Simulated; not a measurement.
# CeSn2Ni2, PBE: a self-consistent calculation at fixed positions

Program: an electronic-structure code (development build), plane waves with its own PAW datasets. The cell is strained, with displaced atoms. It was generated, and needn't be a real material.

## Input

Lengths are in Å, energies in eV and positions fractional. Keys for the starting density, mixing and convergence are left out.

```yaml
crystal:
  lattice:
    - [0.005528, 4.463818, 0.004216]
    - [4.580144, 0.005528, -0.038513]
    - [2.336853, 2.229854, -5.157221]
  atoms:
    - { symbol: Ce, position: [0.989104, 0.02121, 0.003177] }
    - { symbol: Sn, position: [0.354119, 0.397923, 0.265745] }
    - { symbol: Sn, position: [0.654367, 0.622835, 0.743487] }
    - { symbol: Ni, position: [0.754827, 0.231901, 0.501755] }
    - { symbol: Ni, position: [0.223423, 0.746921, 0.539749] }
kpoints:
  mp_grid: { grid: [5, 4, 4], shift: [0.5, 0.0, 0.0] }
magnetization:
  spin_polarized: false
scf:
  occupations: { method: fermi_dirac }
  lower_state_search: "off"
hamiltonian:
  pseudopotentials: { kind: paw }
  xc: pbe
basis:
  ecutwfc: 420
```

## Result

- Free energy: -30305.2970 eV per cell, -6061.0594 eV per atom (its zero depends on the PAW datasets)
- Energy extrapolated to zero smearing: -30305.1420 eV per cell
- Valence electrons: 76
- k-points at the start of the run: 42
- Spin: not polarised

Electrons near each atom are the smooth valence density's integral over a sphere (radii in Å: Ce 1.40, Sn 1.40, Ni 1.38). The spheres may overlap, only waves up to 11 Å⁻¹ are summed, and the values aren't ionic charges.

| Atom | Electrons |
|---|---|
| Ce 1 | 9.21 |
| Sn 2 | 12.47 |
| Sn 3 | 12.55 |
| Ni 4 | 17.61 |
| Ni 5 | 17.65 |

Long-wave Fourier components of the smooth valence density, as the integral over the cell of the density times exp(-iG·r), in electrons:

| h k l | d, Å | Re | Im |
|---|---|---|---|
| 0 0 1 | 5.139 | -25.3 | 4.09 |
| 0 1 1 | 4.210 | -10.4 | 0.40 |
| 0 1 0 | 4.157 | -7.25 | 0.18 |
| 1 0 0 | 4.097 | -2.06 | 1.00 |
| 1 0 1 | 4.091 | -8.10 | 1.18 |
| 1 1 1 | 3.200 | -6.01 | -2.64 |
| 1 -1 0 | 3.193 | -6.26 | 1.61 |
| 0 1 2 | 2.766 | 23.8 | -3.67 |
| 1 1 2 | 2.730 | 28.1 | -3.44 |
| 1 -1 -1 | 2.728 | 24.0 | 3.83 |
| 0 1 -1 | 2.721 | 16.0 | -0.44 |
| 1 0 -1 | 2.720 | 10.9 | -0.76 |
| 1 0 2 | 2.716 | 10.5 | -0.07 |
| 1 1 0 | 2.704 | 28.1 | 3.35 |

This state isn't known to be the ground state. Spin polarisation was switched off, and a magnetic state may lie much lower.
